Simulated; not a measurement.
# Cu4Si2O8, PBE: a self-consistent calculation at fixed positions

Program: an electronic-structure code (development build), plane waves with its own PAW datasets. The cell is a known structure type with other elements put in, at an estimated volume. It was generated, and needn't be a real material.

## Input

Lengths are in Å, energies in eV and positions fractional. Keys for the starting density, mixing and convergence are left out.

```yaml
crystal:
  lattice:
    - [-2.86283045, 0.0, 4.81348503]
    - [2.86283045, 0.0, 4.81348503]
    - [2.86283045, 5.60709463, 0.0]
  atoms:
    - { symbol: Cu, position: [0.48148, 0.48148, 0.25] }
    - { symbol: Cu, position: [0.76852, 0.76852, 0.25] }
    - { symbol: Cu, position: [0.51852, 0.51852, 0.75] }
    - { symbol: Cu, position: [0.23148, 0.23148, 0.75] }
    - { symbol: Si, position: [0.125, 0.125, 0.25] }
    - { symbol: Si, position: [0.875, 0.875, 0.75] }
    - { symbol: O, position: [0.3222, 0.1386, 0.0968] }
    - { symbol: O, position: [0.1386, 0.3222, 0.4032] }
    - { symbol: O, position: [0.2646, 0.7746, 0.4032] }
    - { symbol: O, position: [0.7746, 0.2646, 0.0968] }
    - { symbol: O, position: [0.6778, 0.8614, 0.9032] }
    - { symbol: O, position: [0.8614, 0.6778, 0.5968] }
    - { symbol: O, position: [0.7354, 0.2254, 0.5968] }
    - { symbol: O, position: [0.2254, 0.7354, 0.9032] }
kpoints:
  mp_grid: { grid: [4, 4, 3], shift: [0.0, 0.0, 0.0] }
magnetization:
  spin_polarized: true
scf:
  occupations: { method: tetrahedron }
hamiltonian:
  pseudopotentials: { kind: paw }
  xc: pbe
basis:
  ecutwfc: 420
```

## Result

- Free energy: -32310.8865 eV per cell, -2307.9205 eV per atom (its zero depends on the PAW datasets)
- Valence electrons: 132
- k-points at the start of the run: 26 (the crystal's symmetry wasn't imposed)
- Spin: collinear
- Total spin moment of the cell: about 0.0 μB

Electrons near each atom are the smooth valence density's integral over a sphere (radii in Å: Cu 1.40, Si 1.40, O 0.95). The spheres may overlap, only waves up to 11 Å⁻¹ are summed, and the values aren't ionic charges. The spin moments are the program's own, from other spheres that don't overlap.

| Atom | Electrons | Spin moment, μB |
|---|---|---|
| Cu 1 | 18.45 | 0.57 |
| Cu 2 | 18.45 | -0.57 |
| Cu 3 | 18.45 | -0.57 |
| Cu 4 | 18.45 | 0.57 |
| Si 5 | 7.03 | 0.00 |
| Si 6 | 7.03 | 0.00 |
| O 7 | 5.78 | 0.01 |
| O 8 | 5.78 | 0.01 |
| O 9 | 5.78 | -0.01 |
| O 10 | 5.78 | -0.01 |
| O 11 | 5.78 | -0.01 |
| O 12 | 5.78 | -0.01 |
| O 13 | 5.78 | 0.01 |
| O 14 | 5.78 | 0.01 |

Long-wave Fourier components of the smooth valence density, as its integral over the cell times exp(-iG·r), in electrons:

| h k l | d, Å | Re | Im |
|---|---|---|---|
| 0 1 0 | 4.506 | -23.2 | 0.00 |
| 0 1 1 | 4.506 | 23.2 | 0.00 |
| 1 0 0 | 4.506 | -23.2 | 0.00 |
| 1 0 -1 | 4.506 | -23.2 | 0.00 |
| 1 1 1 | 3.652 | 5.80 | 0.00 |
| 1 1 -1 | 3.652 | -5.80 | 0.00 |
| 0 1 2 | 2.977 | 9.21 | 0.00 |
| 0 1 -1 | 2.977 | -9.21 | 0.00 |
| 1 0 1 | 2.977 | 9.21 | 0.00 |
| 1 0 -2 | 2.977 | 9.21 | 0.00 |
| 0 0 2 | 2.804 | -45.8 | 0.00 |
| 1 2 0 | 2.716 | -40.7 | 0.00 |
| 1 2 1 | 2.716 | -40.7 | 0.00 |
| 2 1 0 | 2.716 | -40.7 | 0.00 |

This state isn't known to be the ground state.
